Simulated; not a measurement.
# La2Pd2K2H6NaScO2, r2SCAN: a self-consistent calculation at fixed positions

Program: an electronic-structure code (development build), plane waves with its own PAW datasets. The cell is a stack of two films. It was generated, and needn't be a real material.

## Input

Lengths are in Å, energies in eV and positions fractional. Keys for the starting density, mixing and convergence are left out.

```yaml
crystal:
  lattice:
    - [8.72436, -0.170269, -0.213662]
    - [-0.42047, 3.464598, -0.002015]
    - [-0.211351, -0.025353, 8.112651]
  atoms:
    - { symbol: La, position: [0.313592, 0.949875, 0.076621] }
    - { symbol: La, position: [0.610105, 0.580982, 0.244287] }
    - { symbol: Pd, position: [0.831568, 0.148586, 0.368922] }
    - { symbol: Pd, position: [0.57616, 0.998941, 0.660666] }
    - { symbol: K, position: [0.344345, 0.389553, 0.62329] }
    - { symbol: K, position: [0.062912, 0.85494, 0.426705] }
    - { symbol: H, position: [0.480237, 0.052335, 0.383598] }
    - { symbol: H, position: [0.933474, 0.198658, 0.662061] }
    - { symbol: H, position: [0.59816, 0.579409, 0.662245] }
    - { symbol: H, position: [0.809227, 0.663962, 0.371314] }
    - { symbol: H, position: [0.241407, 0.36915, 0.203873] }
    - { symbol: H, position: [0.71648, 0.107671, 0.087642] }
    - { symbol: Na, position: [0.540557, 0.001706, 0.92232] }
    - { symbol: Sc, position: [0.054093, 0.465392, 0.926002] }
    - { symbol: O, position: [0.921454, 0.047403, 0.822622] }
    - { symbol: O, position: [0.355814, 0.623701, 0.828119] }
kpoints:
  mp_grid: { grid: [2, 5, 3], shift: [0.0, 0.5, 0.0] }
magnetization:
  spin_polarized: false
scf:
  occupations: { method: fermi_dirac, width: 0.0538 }
  lower_state_search: "off"
hamiltonian:
  pseudopotentials: { kind: paw }
  xc: r2scan
basis:
  ecutwfc: 500
```

## Result

- Free energy: -34441.1737 eV per cell, -2152.5734 eV per atom (its zero depends on the PAW datasets)
- Energy extrapolated to zero smearing: -34441.1554 eV per cell
- Valence electrons: 114
- k-points at the start of the run: 16
- Spin: not polarised

Electrons near each atom are the smooth valence density's integral over a sphere (radii in Å: La 1.40, Pd 1.40, K 1.40, H 0.66, Na 1.40, Sc 1.40, O 0.95). The spheres may overlap, only waves up to 11 Å⁻¹ are summed, and the values aren't ionic charges.

| Atom | Electrons |
|---|---|
| La 1 | 8.58 |
| La 2 | 8.47 |
| Pd 3 | 17.58 |
| Pd 4 | 17.53 |
| K 5 | 8.62 |
| K 6 | 8.06 |
| H 7 | 0.64 |
| H 8 | 0.53 |
| H 9 | 0.78 |
| H 10 | 0.80 |
| H 11 | 0.71 |
| H 12 | 0.66 |
| Na 13 | 9.22 |
| Sc 14 | 9.72 |
| O 15 | 5.59 |
| O 16 | 5.74 |

Long-wave Fourier components of the smooth valence density, as its integral over the cell times exp(-iG·r), in electrons:

| h k l | d, Å | Re | Im |
|---|---|---|---|
| 1 0 0 | 8.632 | -12.9 | 8.77 |
| 0 0 1 | 8.105 | -4.46 | 7.94 |
| 1 0 -1 | 6.065 | -12.4 | -1.44 |
| 1 0 1 | 5.764 | 7.72 | -29.2 |
| 2 0 0 | 4.316 | 13.3 | 1.46 |
| 0 0 2 | 4.052 | -4.21 | 14.2 |
| 2 0 -1 | 3.893 | 0.32 | -20.7 |
| 1 0 -2 | 3.743 | 21.2 | -38.3 |
| 2 0 1 | 3.731 | 9.33 | 14.8 |
| 1 0 2 | 3.598 | -0.88 | 16.7 |
| 0 1 0 | 3.456 | 21.6 | -6.17 |
| 1 -1 0 | 3.375 | -17.4 | 23.8 |
| 0 1 -1 | 3.188 | -4.94 | 2.01 |
| 0 1 1 | 3.170 | -8.46 | 9.00 |

This state isn't known to be the ground state.
